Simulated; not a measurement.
# Se4CrNb2, PBE: a self-consistent calculation at fixed positions

Program: an electronic-structure code (development build), plane waves with its own PAW datasets. The cell is strained, with displaced atoms. It was generated, and needn't be a real material.

## Input

Lengths are in Å, energies in eV and positions fractional. Keys for the starting density, mixing and convergence are left out.

```yaml
crystal:
  lattice:
    - [-0.010752, 3.525992, -0.001288]
    - [3.875734, -1.777305, 5.536658]
    - [3.060218, -0.007359, -5.607562]
  atoms:
    - { symbol: Se, position: [0.661373, 0.273646, 0.985055] }
    - { symbol: Se, position: [0.34981, 0.730448, 0.024208] }
    - { symbol: Cr, position: [0.042277, 0.995872, 0.983418] }
    - { symbol: Se, position: [0.867849, 0.795365, 0.562891] }
    - { symbol: Se, position: [0.112946, 0.208597, 0.438679] }
    - { symbol: Nb, position: [0.246327, 0.52036, 0.334421] }
    - { symbol: Nb, position: [0.746145, 0.507822, 0.681643] }
kpoints:
  mp_grid: { grid: [5, 3, 3], shift: [0.5, 0.5, 0.5] }
magnetization:
  spin_polarized: false
scf:
  occupations: { method: fermi_dirac }
  lower_state_search: "off"
hamiltonian:
  pseudopotentials: { kind: paw }
  xc: pbe
basis:
  ecutwfc: 420
```

## Result

- Free energy: -34362.5271 eV per cell, -4908.9324 eV per atom (its zero depends on the PAW datasets)
- Energy extrapolated to zero smearing: -34362.4132 eV per cell
- Valence electrons: 104
- k-points at the start of the run: 23
- Spin: not polarised

Electrons near each atom are the smooth valence density's integral over a sphere (radii in Å: Se 1.40, Cr 1.40, Nb 1.40). The spheres may overlap, only waves up to 11 Å⁻¹ are summed, and the values aren't ionic charges.

| Atom | Electrons |
|---|---|
| Se 1 | 15.12 |
| Se 2 | 15.15 |
| Cr 3 | 13.38 |
| Se 4 | 15.48 |
| Se 5 | 15.26 |
| Nb 6 | 11.54 |
| Nb 7 | 11.54 |

Long-wave Fourier components of the smooth valence density, as its integral over the cell times exp(-iG·r), in electrons:

| h k l | d, Å | Re | Im |
|---|---|---|---|
| 0 1 0 | 6.049 | -5.24 | 2.18 |
| 0 0 1 | 5.721 | 4.25 | 1.10 |
| 0 1 -1 | 5.576 | 17.3 | -1.43 |
| 0 1 1 | 3.459 | 3.02 | 0.51 |
| 1 -1 0 | 3.390 | 11.7 | -1.15 |
| 1 0 0 | 3.380 | 13.4 | -1.19 |
| 0 2 -1 | 3.363 | 5.48 | -0.27 |
| 0 1 -2 | 3.193 | -1.26 | -2.02 |
| 1 0 -1 | 3.089 | 2.43 | -3.07 |
| 1 -1 1 | 3.084 | -6.03 | -1.15 |
| 0 2 0 | 3.025 | -17.0 | -0.94 |
| 0 0 2 | 2.861 | 37.0 | 1.31 |
| 0 2 -2 | 2.788 | -37.0 | -1.09 |
| 1 -1 -1 | 2.774 | -39.7 | -6.94 |

This state isn't known to be the ground state.
